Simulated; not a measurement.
# Mg4Pt2Si2, r2SCAN: a self-consistent calculation at fixed positions

Program: an electronic-structure code (development build), plane waves with its own PAW datasets. The cell matches entry 9007784 of the Crystallography Open Database, at 1.035 times its volume per atom.

## Input

Lengths are in Å, energies in eV and positions fractional. Keys for the starting density, mixing and convergence are left out.

```yaml
crystal:
  lattice:
    - [2.151558, 3.726606, 0.0]
    - [-2.151558, 3.726606, 0.0]
    - [0.0, 0.0, 8.640625]
  atoms:
    - { symbol: Mg, position: [0.33333, 0.33334, 0.5782] }
    - { symbol: Mg, position: [0.66666, 0.66667, 0.0782] }
    - { symbol: Mg, position: [0.33333, 0.33334, 0.9218] }
    - { symbol: Mg, position: [0.66667, 0.66667, 0.4218] }
    - { symbol: Pt, position: [0.33333, 0.33334, 0.25] }
    - { symbol: Pt, position: [0.66666, 0.66667, 0.75] }
    - { symbol: Si, position: [0.0, 0.0, 0.25] }
    - { symbol: Si, position: [0.0, 0.0, 0.75] }
kpoints:
  mp_grid: { grid: [5, 5, 2], shift: [0.0, 0.0, 0.0] }
magnetization:
  spin_polarized: false
scf:
  occupations: { method: fermi_dirac, width: 0.0165 }
  lower_state_search: "off"
hamiltonian:
  pseudopotentials: { kind: paw }
  xc: r2scan
basis:
  ecutwfc: 500
```

## Result

- Free energy: -34062.4721 eV per cell, -4257.8090 eV per atom (its zero depends on the PAW datasets)
- Energy extrapolated to zero smearing: -34062.4693 eV per cell
- Valence electrons: 84
- k-points at the start of the run: 10
- Spin: not polarised

Electrons near each atom are the smooth valence density's integral over a sphere (radii in Å: Mg 1.40, Pt 1.40, Si 1.40). The spheres may overlap, only waves up to 11 Å⁻¹ are summed, and the values aren't ionic charges.

| Atom | Electrons |
|---|---|
| Mg 1 | 9.03 |
| Mg 2 | 9.03 |
| Mg 3 | 9.03 |
| Mg 4 | 9.03 |
| Pt 5 | 17.19 |
| Pt 6 | 17.19 |
| Si 7 | 3.43 |
| Si 8 | 3.43 |

Long-wave Fourier components of the smooth valence density, as its integral over the cell times exp(-iG·r), in electrons:

| h k l | d, Å | Re | Im |
|---|---|---|---|
| 0 0 2 | 4.320 | -14.3 | 0.00 |
| 0 1 0 | 3.727 | -25.0 | 0.00 |
| 1 0 0 | 3.727 | -25.0 | 0.00 |
| 1 1 0 | 3.727 | -25.0 | 0.00 |
| 0 1 1 | 3.422 | -8.84 | 0.00 |
| 0 1 -1 | 3.422 | 8.84 | 0.00 |
| 1 0 1 | 3.422 | -8.84 | 0.00 |
| 1 0 -1 | 3.422 | 8.84 | 0.00 |
| 1 1 1 | 3.422 | 8.84 | 0.00 |
| 1 1 -1 | 3.422 | -8.84 | 0.00 |
| 0 1 2 | 2.822 | 0.88 | 0.00 |
| 0 1 -2 | 2.822 | 0.88 | 0.00 |
| 1 0 2 | 2.822 | 0.88 | 0.00 |
| 1 0 -2 | 2.822 | 0.88 | 0.00 |

This state isn't known to be the ground state.
